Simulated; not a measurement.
# Ni2Se2Ag, PBE0: a self-consistent calculation at fixed positions

Program: an electronic-structure code (development build), plane waves with its own PAW datasets. The cell is a known structure type with other elements put in, then strained and with its atoms displaced. It was generated, and needn't be a real material.

## Input

Lengths are in Å, energies in eV and positions fractional. Keys for the starting density, mixing and convergence are left out.

```yaml
crystal:
  lattice:
    - [-0.115159, 3.958448, -0.040881]
    - [3.912397, -0.115159, -0.059666]
    - [1.999085, 1.990479, -6.502094]
  atoms:
    - { symbol: Ni, position: [0.703899, 0.261649, 0.463564] }
    - { symbol: Ni, position: [0.310279, 0.784381, 0.463021] }
    - { symbol: Se, position: [0.395723, 0.355496, 0.238775] }
    - { symbol: Se, position: [0.666822, 0.618957, 0.755898] }
    - { symbol: Ag, position: [0.005512, 0.999426, 0.95485] }
kpoints:
  mp_grid: { grid: [3, 3, 2], shift: [0, 0, 0] }
magnetization:
  spin_polarized: false
scf:
  occupations: { method: fermi_dirac, width: 0.0435 }
hamiltonian:
  pseudopotentials: { kind: paw }
  xc: pbe0
basis:
  ecutwfc: 420
```

## Result

The hybrid ran on the mesh above. Its free energy and density were then corrected to a 5×5×3 mesh, by adding the change that a PBE run showed between the two meshes.

- Free energy: -30208.4341 eV per cell, -6041.6868 eV per atom (its zero depends on the PAW datasets)
- Valence electrons: 87
- k-points at the start of the run: 10
- Spin: not polarised

Electrons near each atom are the smooth valence density's integral over a sphere (radii in Å: Ni 1.38, Se 1.40, Ag 1.40). The spheres may overlap, only waves up to 11 Å⁻¹ are summed, and the values aren't ionic charges.

| Atom | Electrons |
|---|---|
| Ni 1 | 17.55 |
| Ni 2 | 17.53 |
| Se 3 | 15.09 |
| Se 4 | 14.87 |
| Ag 5 | 17.80 |

Long-wave Fourier components of the smooth valence density, as its integral over the cell times exp(-iG·r), in electrons:

| h k l | d, Å | Re | Im |
|---|---|---|---|
| 0 0 1 | 6.448 | -14.7 | -2.80 |
| 1 0 1 | 3.803 | 4.63 | 8.87 |
| 0 1 1 | 3.772 | -7.13 | 2.06 |
| 1 0 0 | 3.756 | -11.2 | 3.13 |
| 0 1 0 | 3.706 | 0.05 | -1.55 |
| 0 0 2 | 3.224 | 13.8 | 19.1 |
| 1 0 2 | 2.943 | 14.7 | 0.75 |
| 0 1 2 | 2.938 | 24.9 | 8.72 |
| 1 0 -1 | 2.878 | 34.9 | -9.45 |
| 1 -1 0 | 2.864 | 6.81 | -8.82 |
| 0 1 -1 | 2.846 | 24.4 | -1.70 |
| 1 1 1 | 2.700 | 7.42 | -0.03 |
| 1 -1 -1 | 2.624 | 35.7 | -6.94 |
| 1 -1 1 | 2.611 | 35.6 | 10.4 |

This state isn't known to be the ground state.
